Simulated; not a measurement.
# Nb6Tl2, PBE: a self-consistent calculation at fixed positions

Program: an electronic-structure code (development build), plane waves with its own PAW datasets. The cell is strained, with displaced atoms. It was generated, and needn't be a real material.

## Input

Lengths are in Å, energies in eV and positions fractional. Keys for the starting density, mixing and convergence are left out.

```yaml
crystal:
  lattice:
    - [5.112702, -0.004948, 0.013112]
    - [-0.004948, 5.120241, 0.033009]
    - [0.013112, 0.033009, 5.08058]
  atoms:
    - { symbol: Nb, position: [0.252314, 0.011843, 0.491598] }
    - { symbol: Nb, position: [0.500456, 0.749058, 0.972848] }
    - { symbol: Nb, position: [0.752876, 0.995923, 0.524618] }
    - { symbol: Nb, position: [0.490686, 0.261296, 0.993955] }
    - { symbol: Nb, position: [0.014723, 0.491841, 0.758028] }
    - { symbol: Nb, position: [0.001624, 0.504133, 0.252398] }
    - { symbol: Tl, position: [0.993634, 0.025014, 0.003828] }
    - { symbol: Tl, position: [0.513733, 0.497902, 0.535672] }
kpoints:
  mp_grid: { grid: [4, 4, 4], shift: [0.5, 0.0, 0.5] }
magnetization:
  spin_polarized: false
scf:
  occupations: { method: fermi_dirac }
  lower_state_search: "off"
hamiltonian:
  pseudopotentials: { kind: paw }
  xc: pbe
basis:
  ecutwfc: 420
```

## Result

- Free energy: -50197.9623 eV per cell, -6274.7453 eV per atom (its zero depends on the PAW datasets)
- Energy extrapolated to zero smearing: -50197.8202 eV per cell
- Valence electrons: 104
- k-points at the start of the run: 32
- Spin: not polarised

Electrons near each atom are the smooth valence density's integral over a sphere (radii in Å: Nb 1.40, Tl 1.40). The spheres may overlap, only waves up to 11 Å⁻¹ are summed, and the values aren't ionic charges.

| Atom | Electrons |
|---|---|
| Nb 1 | 11.68 |
| Nb 2 | 11.74 |
| Nb 3 | 11.72 |
| Nb 4 | 11.77 |
| Nb 5 | 11.80 |
| Nb 6 | 11.67 |
| Tl 7 | 11.93 |
| Tl 8 | 11.98 |

Long-wave Fourier components of the smooth valence density, as its integral over the cell times exp(-iG·r), in electrons:

| h k l | d, Å | Re | Im |
|---|---|---|---|
| 0 1 0 | 5.120 | -0.94 | -2.48 |
| 1 0 0 | 5.113 | 0.05 | -0.34 |
| 0 0 1 | 5.080 | 0.59 | 5.20 |
| 0 1 1 | 3.630 | -1.61 | -2.14 |
| 1 -1 0 | 3.621 | 1.92 | 1.95 |
| 1 1 0 | 3.614 | -0.72 | -0.89 |
| 1 0 1 | 3.613 | -0.96 | -4.53 |
| 1 0 -1 | 3.594 | 1.37 | 2.97 |
| 0 1 -1 | 3.583 | -0.55 | 0.31 |
| 1 1 1 | 2.963 | 0.21 | 1.21 |
| 1 -1 -1 | 2.957 | 3.28 | 0.60 |
| 1 -1 1 | 2.941 | -3.11 | 3.53 |
| 1 1 -1 | 2.927 | 1.11 | -1.51 |
| 0 2 0 | 2.560 | 22.2 | -1.13 |

This state isn't known to be the ground state.
